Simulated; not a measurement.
# Mg4Sr3K, PBE: a self-consistent calculation at fixed positions

Program: an electronic-structure code (development build), plane waves with its own PAW datasets. The cell is a crystal's, with a point defect. It was generated, and needn't be a real material.

## Input

Lengths are in Å, energies in eV and positions fractional. Keys for the starting density, mixing and convergence are left out.

```yaml
crystal:
  lattice:
    - [3.989712, 3.958329, -3.955105]
    - [-3.938186, 3.932787, 3.981089]
    - [3.989376, 0.038756, 3.993523]
  atoms:
    - { symbol: Mg, position: [0.944898, 0.975494, 0.977553] }
    - { symbol: Mg, position: [0.500197, 0.485985, 0.037216] }
    - { symbol: Mg, position: [0.686361, 0.224614, 0.493491] }
    - { symbol: Mg, position: [0.209314, 0.67774, 0.462108] }
    - { symbol: Sr, position: [0.204023, 0.199793, 0.461651] }
    - { symbol: Sr, position: [0.721897, 0.744106, 0.521677] }
    - { symbol: K, position: [0.485159, 0.952188, 0.99563] }
    - { symbol: Sr, position: [0.064821, 0.494914, 0.018987] }
kpoints:
  mp_grid: { grid: [3, 3, 3], shift: [0.0, 0.5, 0.5] }
magnetization:
  spin_polarized: false
scf:
  occupations: { method: gaussian, width: 0.0323 }
  lower_state_search: "off"
hamiltonian:
  pseudopotentials: { kind: paw }
  xc: pbe
basis:
  ecutwfc: 420
```

## Result

- Free energy: -19863.3864 eV per cell, -2482.9233 eV per atom (its zero depends on the PAW datasets)
- Energy extrapolated to zero smearing: -19863.3841 eV per cell
- Valence electrons: 79
- k-points at the start of the run: 14
- Spin: not polarised

Electrons near each atom are the smooth valence density's integral over a sphere (radii in Å: Mg 1.40, Sr 1.40, K 1.40). The spheres may overlap, only waves up to 11 Å⁻¹ are summed, and the values aren't ionic charges.

| Atom | Electrons |
|---|---|
| Mg 1 | 8.90 |
| Mg 2 | 8.90 |
| Mg 3 | 8.83 |
| Mg 4 | 8.94 |
| Sr 5 | 8.09 |
| Sr 6 | 8.07 |
| K 7 | 7.93 |
| Sr 8 | 8.11 |

Long-wave Fourier components of the smooth valence density, as its integral over the cell times exp(-iG·r), in electrons:

| h k l | d, Å | Re | Im |
|---|---|---|---|
| 1 0 0 | 6.468 | -1.06 | -1.07 |
| 0 1 0 | 6.440 | -1.21 | 2.18 |
| 0 0 1 | 5.644 | -0.18 | -4.76 |
| 1 -1 0 | 5.609 | 1.40 | 6.18 |
| 1 0 1 | 4.275 | -4.96 | 0.67 |
| 0 1 1 | 4.270 | -0.95 | 6.99 |
| 1 0 -1 | 4.230 | 4.14 | -1.64 |
| 0 1 -1 | 4.220 | 1.70 | -1.54 |
| 1 -1 -1 | 3.981 | 7.36 | 3.04 |
| 1 -1 1 | 3.976 | 7.46 | 5.59 |
| 1 1 0 | 3.945 | 5.46 | 9.04 |
| 2 -1 0 | 3.385 | 4.76 | 9.09 |
| 1 -2 0 | 3.373 | 7.21 | 0.08 |
| 1 1 1 | 3.255 | 1.80 | -2.49 |

This state isn't known to be the ground state.
